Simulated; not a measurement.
# Cu3ErO2F2, r2SCAN: a self-consistent calculation at fixed positions

Program: an electronic-structure code (development build), plane waves with its own PAW datasets. The cell is a stack of two films. It was generated, and needn't be a real material.

## Input

Lengths are in Å, energies in eV and positions fractional. Keys for the starting density, mixing and convergence are left out.

```yaml
crystal:
  lattice:
    - [3.346002, 0.034792, 0.076151]
    - [1.70313, 2.97949, -0.079804]
    - [0.246218, -0.4401, 11.142757]
  atoms:
    - { symbol: Cu, position: [0.78229, 0.135898, 0.101181], spin: 1.0 }
    - { symbol: Er, position: [0.129228, 0.44632, 0.408495], spin: 3.0 }
    - { symbol: O, position: [0.797666, 0.132116, 0.300363] }
    - { symbol: O, position: [0.460906, 0.78085, 0.516553] }
    - { symbol: Cu, position: [0.79851, 0.234036, 0.696632], spin: 1.0 }
    - { symbol: Cu, position: [0.133946, 0.562559, 0.881291], spin: 1.0 }
    - { symbol: F, position: [0.149823, 0.537057, 0.741287] }
    - { symbol: F, position: [0.480341, 0.878046, 0.92746] }
kpoints:
  mp_grid: { grid: [6, 6, 2], shift: [0.5, 0.0, 0.5] }
magnetization:
  spin_polarized: true
scf:
  occupations: { method: fermi_dirac }
hamiltonian:
  pseudopotentials: { kind: paw }
  xc: r2scan
basis:
  ecutwfc: 500
```

## Result

- Free energy: -34748.6829 eV per cell, -4343.5854 eV per atom (its zero depends on the PAW datasets)
- Energy extrapolated to zero smearing: -34748.6336 eV per cell
- Valence electrons: 105
- k-points at the start of the run: 36
- Spin: collinear
- Total spin moment of the cell: about 3.2 μB

Electrons near each atom are the smooth valence density's integral over a sphere (radii in Å: Cu 1.40, Er 1.40, O 0.95, F 0.96). The spheres may overlap, only waves up to 11 Å⁻¹ are summed, and the values aren't ionic charges. The spin moments are the program's own, from other spheres that don't overlap.

| Atom | Electrons | Spin moment, μB |
|---|---|---|
| Cu 1 | 17.91 | 0.01 |
| Er 2 | 20.02 | 2.94 |
| O 3 | 5.67 | 0.00 |
| O 4 | 5.67 | 0.01 |
| Cu 5 | 18.48 | 0.06 |
| Cu 6 | 20.17 | 0.14 |
| F 7 | 7.04 | 0.02 |
| F 8 | 6.75 | 0.01 |

Long-wave Fourier components of the smooth valence density, as its integral over the cell times exp(-iG·r), in electrons:

| h k l | d, Å | Re | Im |
|---|---|---|---|
| 0 0 1 | 11.108 | 2.78 | 12.4 |
| 0 0 2 | 5.554 | -0.86 | 13.8 |
| 0 0 3 | 3.703 | 2.28 | -22.4 |
| 0 1 0 | 2.954 | -13.3 | -18.4 |
| 1 1 0 | 2.939 | 8.18 | 22.4 |
| 0 1 -1 | 2.914 | 16.2 | 16.2 |
| 1 0 0 | 2.881 | 21.2 | 5.07 |
| 1 0 1 | 2.844 | 4.56 | 9.48 |
| 1 1 1 | 2.842 | 8.36 | 13.1 |
| 1 1 -1 | 2.841 | 7.54 | 8.78 |
| 0 1 1 | 2.800 | 4.84 | -8.26 |
| 0 0 4 | 2.777 | -22.4 | 18.4 |
| 1 0 -1 | 2.737 | -6.72 | 3.88 |
| 0 1 -2 | 2.699 | 20.9 | 42.9 |

This state isn't known to be the ground state. An open f shell has many self-consistent states, and a run often ends in a higher one.
